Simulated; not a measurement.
# Ge2Lu2Rh2, PBE: a self-consistent calculation at fixed positions

Program: an electronic-structure code (development build), plane waves with its own PAW datasets. The cell is a known structure type with other elements put in, then strained and with its atoms displaced. It was generated, and needn't be a real material.

## Input

Lengths are in Å, energies in eV and positions fractional. Keys for the starting density, mixing and convergence are left out.

```yaml
crystal:
  lattice:
    - [4.293263, -0.029756, -0.000973]
    - [-2.172401, 3.731938, 0.024508]
    - [-0.00158, 0.045077, 6.906245]
  atoms:
    - { symbol: Ge, position: [0.339171, 0.669347, 0.284964] }
    - { symbol: Ge, position: [0.699408, 0.299936, 0.800587] }
    - { symbol: Lu, position: [0.007048, 0.021081, 0.013821] }
    - { symbol: Lu, position: [0.951309, 0.967969, 0.512322] }
    - { symbol: Rh, position: [0.296891, 0.708449, 0.705265] }
    - { symbol: Rh, position: [0.71, 0.369752, 0.18147] }
kpoints:
  mp_grid: { grid: [5, 5, 3], shift: [0.5, 0.0, 0.0] }
magnetization:
  spin_polarized: false
scf:
  occupations: { method: fermi_dirac, width: 0.0576 }
  lower_state_search: "off"
hamiltonian:
  pseudopotentials: { kind: paw }
  xc: pbe
basis:
  ecutwfc: 420
```

## Result

- Free energy: -50864.4454 eV per cell, -8477.4076 eV per atom (its zero depends on the PAW datasets)
- Energy extrapolated to zero smearing: -50864.4160 eV per cell
- Valence electrons: 112
- k-points at the start of the run: 38
- Spin: not polarised

Electrons near each atom are the smooth valence density's integral over a sphere (radii in Å: Ge 1.40, Lu 1.40, Rh 1.40). The spheres may overlap, only waves up to 11 Å⁻¹ are summed, and the values aren't ionic charges.

| Atom | Electrons |
|---|---|
| Ge 1 | 13.18 |
| Ge 2 | 13.42 |
| Lu 3 | 23.12 |
| Lu 4 | 23.01 |
| Rh 5 | 16.52 |
| Rh 6 | 16.52 |

Long-wave Fourier components of the smooth valence density, as the integral over the cell of the density times exp(-iG·r), in electrons:

| h k l | d, Å | Re | Im |
|---|---|---|---|
| 0 0 1 | 6.906 | 3.38 | 0.25 |
| 1 -1 0 | 3.740 | 6.84 | 2.81 |
| 0 1 0 | 3.717 | 17.5 | 3.46 |
| 1 0 0 | 3.695 | 21.6 | 6.19 |
| 0 0 2 | 3.453 | 0.88 | -10.9 |
| 1 -1 -1 | 3.298 | -1.04 | -2.89 |
| 0 1 1 | 3.291 | -3.18 | -11.6 |
| 1 -1 1 | 3.279 | -1.57 | -16.8 |
| 1 0 1 | 3.267 | 3.45 | 7.81 |
| 0 1 -1 | 3.255 | -1.26 | -23.5 |
| 1 0 -1 | 3.250 | -1.89 | 4.96 |
| 0 1 2 | 2.546 | 43.5 | -4.73 |
| 1 -1 -2 | 2.546 | 52.6 | 4.20 |
| 1 0 2 | 2.531 | 40.5 | 0.11 |

This state isn't known to be the ground state.
